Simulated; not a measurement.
# NBi, PBE with spin-orbit coupling: a self-consistent calculation at fixed positions

Program: an electronic-structure code (development build), plane waves with its own PAW datasets. The cell is a known structure type with other elements put in, at an estimated volume. It was generated, and needn't be a real material.

## Input

Lengths are in Å, energies in eV and positions fractional. Keys for the starting density, mixing and convergence are left out.

```yaml
crystal:
  lattice:
    - [3.091559, 0.0, 0.0]
    - [0.0, 3.091559, 0.0]
    - [0.0, 0.0, 4.422849]
  atoms:
    - { symbol: "N", position: [0.0, 0.0, 0.0] }
    - { symbol: Bi, position: [0.5, 0.5, 0.5] }
kpoints:
  mp_grid: { grid: [6, 6, 4], shift: [0.0, 0.0, 0.5] }
magnetization:
  noncollinear: true
  spin_orbit: true
scf:
  occupations: { method: gaussian, width: 0.0371 }
hamiltonian:
  pseudopotentials: { kind: paw_fr }
  xc: pbe
basis:
  ecutwfc: 420
```

## Result

- Free energy: -12818.0234 eV per cell, -6409.0117 eV per atom (its zero depends on the PAW datasets)
- Energy extrapolated to zero smearing: -12818.0229 eV per cell
- Valence electrons: 20
- k-points at the start of the run: 20
- Spin: spinor wavefunctions, with every site's spin moment under 0.01 μB

Electrons near each atom are the smooth valence density's integral over a sphere (radii in Å: N 1.02, Bi 1.40). The spheres may overlap, only waves up to 11 Å⁻¹ are summed, and the values aren't ionic charges.

| Atom | Electrons |
|---|---|
| N 1 | 4.22 |
| Bi 2 | 12.69 |

Long-wave Fourier components of the smooth valence density, as its integral over the cell times exp(-iG·r), in electrons:

| h k l | d, Å | Re | Im |
|---|---|---|---|
| 0 0 1 | 4.423 | -6.52 | 0.00 |
| 0 1 0 | 3.092 | -4.70 | 0.00 |
| 1 0 0 | 3.092 | -4.70 | 0.00 |
| 0 1 1 | 2.534 | 9.16 | 0.00 |
| 0 1 -1 | 2.534 | 9.16 | 0.00 |
| 1 0 1 | 2.534 | 9.16 | 0.00 |
| 1 0 -1 | 2.534 | 9.16 | 0.00 |
| 0 0 2 | 2.211 | 7.59 | 0.00 |
| 1 1 0 | 2.186 | 7.31 | 0.00 |
| 1 -1 0 | 2.186 | 7.31 | 0.00 |
| 1 1 1 | 1.960 | -2.41 | 0.00 |
| 1 1 -1 | 1.960 | -2.41 | 0.00 |
| 1 -1 1 | 1.960 | -2.41 | 0.00 |
| 1 -1 -1 | 1.960 | -2.41 | 0.00 |

A later search on this cell and these settings reached a state 53 meV per atom lower, so the state above isn't the ground state.
